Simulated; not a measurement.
# Na4Cu4O8, PBE +U: a self-consistent calculation at fixed positions

Program: an electronic-structure code (development build), plane waves with its own PAW datasets. The cell is a slab in vacuum. It was generated, and needn't be a real material.

## Input

Lengths are in Å, energies in eV and positions fractional. Keys for the starting density, mixing and convergence are left out.

```yaml
crystal:
  lattice:
    - [12.044546, 0.0, 0.0]
    - [0.474246, -3.350929, 0.0]
    - [0.0, 0.0, 22.02315895]
  atoms:
    - { symbol: Na, position: [0.981404, 0.834761, 0.4286425] }
    - { symbol: Na, position: [0.911564, 0.321597, 0.54845806] }
    - { symbol: Na, position: [0.449826, 0.582851, 0.48784132] }
    - { symbol: Na, position: [0.383404, 0.099295, 0.61404265] }
    - { symbol: Cu, position: [0.244138, 0.20576, 0.40959166], spin: 1.0 }
    - { symbol: Cu, position: [0.165334, 0.701981, 0.54650314], spin: 1.0 }
    - { symbol: Cu, position: [0.714034, 0.41583, 0.42607142], spin: 1.0 }
    - { symbol: Cu, position: [0.671904, 0.977729, 0.55737628], spin: 1.0 }
    - { symbol: O, position: [0.09072, 0.245609, 0.38595735] }
    - { symbol: O, position: [0.027292, 0.796958, 0.51812802] }
    - { symbol: O, position: [0.576701, 0.521286, 0.41288252] }
    - { symbol: O, position: [0.523623, 0.056487, 0.53934859] }
    - { symbol: O, position: [0.380201, 0.123193, 0.4314802] }
    - { symbol: O, position: [0.314533, 0.636811, 0.5582534] }
    - { symbol: O, position: [0.863655, 0.345739, 0.45326322] }
    - { symbol: O, position: [0.804787, 0.88604, 0.57765565] }
kpoints:
  mp_grid: { grid: [2, 5, 1], shift: [0.0, 0.0, 0.0] }
magnetization:
  spin_polarized: true
scf:
  occupations: { method: fermi_dirac }
hamiltonian:
  pseudopotentials: { kind: paw }
  xc: pbe
  hubbard:
    sites: [{ species: Cu, l: d, u_eff: 4.51 }]
    projectors: all-electron-ortho-atomic
efield:
  axis: 3
  dipole_correction: true
basis:
  ecutwfc: 420
```

## Result

- Free energy: -36966.8436 eV per cell, -2310.4277 eV per atom (its zero depends on the PAW datasets)
- Energy extrapolated to zero smearing: -36966.7183 eV per cell
- Valence electrons: 160
- k-points at the start of the run: 6
- Spin: collinear
- Total spin moment of the cell: about 8.1 μB

Electrons near each atom are the smooth valence density's integral over a sphere (radii in Å: Na 1.40, Cu 1.40, O 0.95). The spheres may overlap, only waves up to 11 Å⁻¹ are summed, and the values aren't ionic charges. The spin moments are the program's own, from other spheres that don't overlap.

| Atom | Electrons | Spin moment, μB |
|---|---|---|
| Na 1 | 8.64 | 0.01 |
| Na 2 | 8.61 | 0.01 |
| Na 3 | 8.65 | 0.01 |
| Na 4 | 8.37 | 0.00 |
| Cu 5 | 19.10 | 0.46 |
| Cu 6 | 19.15 | 0.41 |
| Cu 7 | 19.24 | 0.47 |
| Cu 8 | 19.50 | 0.48 |
| O 9 | 5.37 | 0.78 |
| O 10 | 5.54 | 0.56 |
| O 11 | 5.46 | 0.81 |
| O 12 | 5.51 | 0.54 |
| O 13 | 5.49 | 0.72 |
| O 14 | 5.54 | 0.41 |
| O 15 | 5.47 | 0.61 |
| O 16 | 5.59 | 0.56 |

Long-wave Fourier components of the smooth valence density, as its integral over the cell times exp(-iG·r), in electrons:

| h k l | d, Å | Re | Im |
|---|---|---|---|
| 0 0 1 | 22.023 | -144 | -6.83 |
| 1 0 0 | 11.926 | -2.49 | -2.95 |
| 0 0 2 | 11.012 | 102 | 9.57 |
| 1 0 1 | 10.487 | -0.52 | -3.41 |
| 1 0 -1 | 10.487 | 4.13 | 5.41 |
| 1 0 2 | 8.090 | 3.29 | 9.28 |
| 1 0 -2 | 8.090 | -3.36 | -2.32 |
| 0 0 3 | 7.341 | -46.1 | -5.80 |
| 1 0 3 | 6.252 | -4.29 | -10.2 |
| 1 0 -3 | 6.252 | 0.21 | -4.31 |
| 2 0 0 | 5.963 | -24.9 | -11.2 |
| 2 0 1 | 5.756 | 15.9 | 13.9 |
| 2 0 -1 | 5.756 | 26.1 | 7.04 |
| 0 0 4 | 5.506 | -6.64 | -4.30 |

This state isn't known to be the ground state.
